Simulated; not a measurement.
# Mo2P8, PBE: a self-consistent calculation at fixed positions

Program: an electronic-structure code (development build), plane waves with its own PAW datasets. The cell is a slab in vacuum. It was generated, and needn't be a real material.

## Input

Lengths are in Å, energies in eV and positions fractional. Keys for the starting density, mixing and convergence are left out.

```yaml
crystal:
  lattice:
    - [6.379137, 0.0, 0.0]
    - [-0.972687, -5.981772, 0.0]
    - [0.0, 0.0, 14.598029]
  atoms:
    - { symbol: Mo, position: [0.952227, 0.16819, 0.096792] }
    - { symbol: Mo, position: [0.164169, 0.674264, 0.041828] }
    - { symbol: P, position: [0.046947, 0.522116, 0.192955] }
    - { symbol: P, position: [0.828294, 0.790665, 0.025429] }
    - { symbol: P, position: [0.483524, 0.046769, 0.290984] }
    - { symbol: P, position: [0.286623, 0.063662, 0.131519] }
    - { symbol: P, position: [0.840108, 0.944259, 0.233359] }
    - { symbol: P, position: [0.592254, 0.263323, 0.066314] }
    - { symbol: P, position: [0.711073, 0.554896, 0.263496] }
    - { symbol: P, position: [0.552949, 0.613123, 0.092066] }
kpoints:
  mp_grid: { grid: [3, 3, 1], shift: [0.5, 0.0, 0.0] }
magnetization:
  spin_polarized: false
scf:
  occupations: { method: fermi_dirac }
  lower_state_search: "off"
hamiltonian:
  pseudopotentials: { kind: paw }
  xc: pbe
basis:
  ecutwfc: 420
```

## Result

- Free energy: -15950.6985 eV per cell, -1595.0699 eV per atom (its zero depends on the PAW datasets)
- Energy extrapolated to zero smearing: -15950.5378 eV per cell
- Valence electrons: 68
- k-points at the start of the run: 5
- Spin: not polarised

Electrons near each atom are the smooth valence density's integral over a sphere (radii in Å: Mo 1.40, P 1.39). The spheres may overlap, only waves up to 11 Å⁻¹ are summed, and the values aren't ionic charges.

| Atom | Electrons |
|---|---|
| Mo 1 | 12.66 |
| Mo 2 | 12.46 |
| P 3 | 4.38 |
| P 4 | 4.71 |
| P 5 | 3.93 |
| P 6 | 4.48 |
| P 7 | 4.27 |
| P 8 | 4.55 |
| P 9 | 4.12 |
| P 10 | 4.66 |

Long-wave Fourier components of the smooth valence density, as its integral over the cell times exp(-iG·r), in electrons:

| h k l | d, Å | Re | Im |
|---|---|---|---|
| 0 0 1 | 14.598 | 41.1 | -38.8 |
| 0 0 2 | 7.299 | 8.21 | -31.3 |
| 1 0 0 | 6.296 | 12.6 | 2.03 |
| 0 1 0 | 5.982 | 1.57 | 3.07 |
| 1 0 1 | 5.782 | 16.7 | -8.49 |
| 1 0 -1 | 5.782 | 8.81 | 2.12 |
| 0 1 1 | 5.535 | -3.07 | 0.46 |
| 0 1 -1 | 5.535 | 0.44 | 6.03 |
| 0 0 3 | 4.866 | 4.81 | -18.2 |
| 1 0 2 | 4.768 | 4.17 | -18.5 |
| 1 0 -2 | 4.768 | 8.39 | 4.75 |
| 1 -1 0 | 4.733 | -4.98 | 2.62 |
| 0 1 2 | 4.627 | -7.04 | 4.30 |
| 0 1 -2 | 4.627 | 0.58 | 5.76 |

This state isn't known to be the ground state.
